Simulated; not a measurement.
# Se2S6Pb2, r2SCAN: a self-consistent calculation at fixed positions

Program: an electronic-structure code (development build), plane waves with its own PAW datasets. The cell is a known structure type with other elements put in, at an estimated volume. It was generated, and needn't be a real material.

## Input

Lengths are in Å, energies in eV and positions fractional. Keys for the starting density, mixing and convergence are left out.

```yaml
crystal:
  lattice:
    - [5.815346, 0.0, 4.684493]
    - [0.0, 6.175833, 0.0]
    - [-1.972063, 0.0, 4.684493]
  atoms:
    - { symbol: Se, position: [0.3381, 0.75, 0.5866] }
    - { symbol: Se, position: [0.6619, 0.25, 0.4134] }
    - { symbol: S, position: [0.8283, 0.0297, 0.3036] }
    - { symbol: S, position: [0.1717, 0.5297, 0.6964] }
    - { symbol: S, position: [0.1717, 0.9703, 0.6964] }
    - { symbol: S, position: [0.8283, 0.4703, 0.3036] }
    - { symbol: Pb, position: [0.1979, 0.25, 0.1402] }
    - { symbol: Pb, position: [0.8021, 0.75, 0.8598] }
    - { symbol: S, position: [0.6221, 0.25, 0.8169] }
    - { symbol: S, position: [0.3779, 0.75, 0.1831] }
kpoints:
  mp_grid: { grid: [3, 3, 4], shift: [0.0, 0.5, 0.0] }
magnetization:
  spin_polarized: false
scf:
  occupations: { method: fermi_dirac, width: 0.1461 }
  lower_state_search: "off"
hamiltonian:
  pseudopotentials: { kind: paw }
  xc: r2scan
basis:
  ecutwfc: 500
```

## Result

- Free energy: -40224.8827 eV per cell, -4022.4883 eV per atom (its zero depends on the PAW datasets)
- Energy extrapolated to zero smearing: -40224.8814 eV per cell
- Valence electrons: 96
- k-points at the start of the run: 14
- Spin: not polarised

Electrons near each atom are the smooth valence density's integral over a sphere (radii in Å: Se 1.40, S 1.32, Pb 1.40). The spheres may overlap, only waves up to 11 Å⁻¹ are summed, and the values aren't ionic charges.

| Atom | Electrons |
|---|---|
| Se 1 | 16.75 |
| Se 2 | 16.75 |
| S 3 | 6.04 |
| S 4 | 6.04 |
| S 5 | 6.04 |
| S 6 | 6.04 |
| Pb 7 | 11.80 |
| Pb 8 | 11.80 |
| S 9 | 5.62 |
| S 10 | 5.62 |

Long-wave Fourier components of the smooth valence density, as its integral over the cell times exp(-iG·r), in electrons:

| h k l | d, Å | Re | Im |
|---|---|---|---|
| 1 0 0 | 7.177 | -5.33 | 0.00 |
| 0 0 1 | 4.885 | -11.7 | 0.00 |
| 1 0 1 | 4.684 | 16.2 | 0.00 |
| 1 1 0 | 4.681 | 11.7 | 0.00 |
| 1 -1 0 | 4.681 | -11.7 | 0.00 |
| 0 1 1 | 3.831 | -22.7 | 0.00 |
| 0 1 -1 | 3.831 | 22.7 | 0.00 |
| 1 1 1 | 3.732 | -30.9 | 0.00 |
| 1 -1 1 | 3.732 | 30.9 | 0.00 |
| 1 0 -1 | 3.602 | 5.30 | 0.00 |
| 2 0 0 | 3.589 | -31.9 | 0.00 |
| 2 0 1 | 3.370 | 0.02 | 0.00 |
| 1 1 -1 | 3.112 | -21.6 | 0.00 |
| 1 -1 -1 | 3.112 | 21.6 | 0.00 |

This state isn't known to be the ground state.
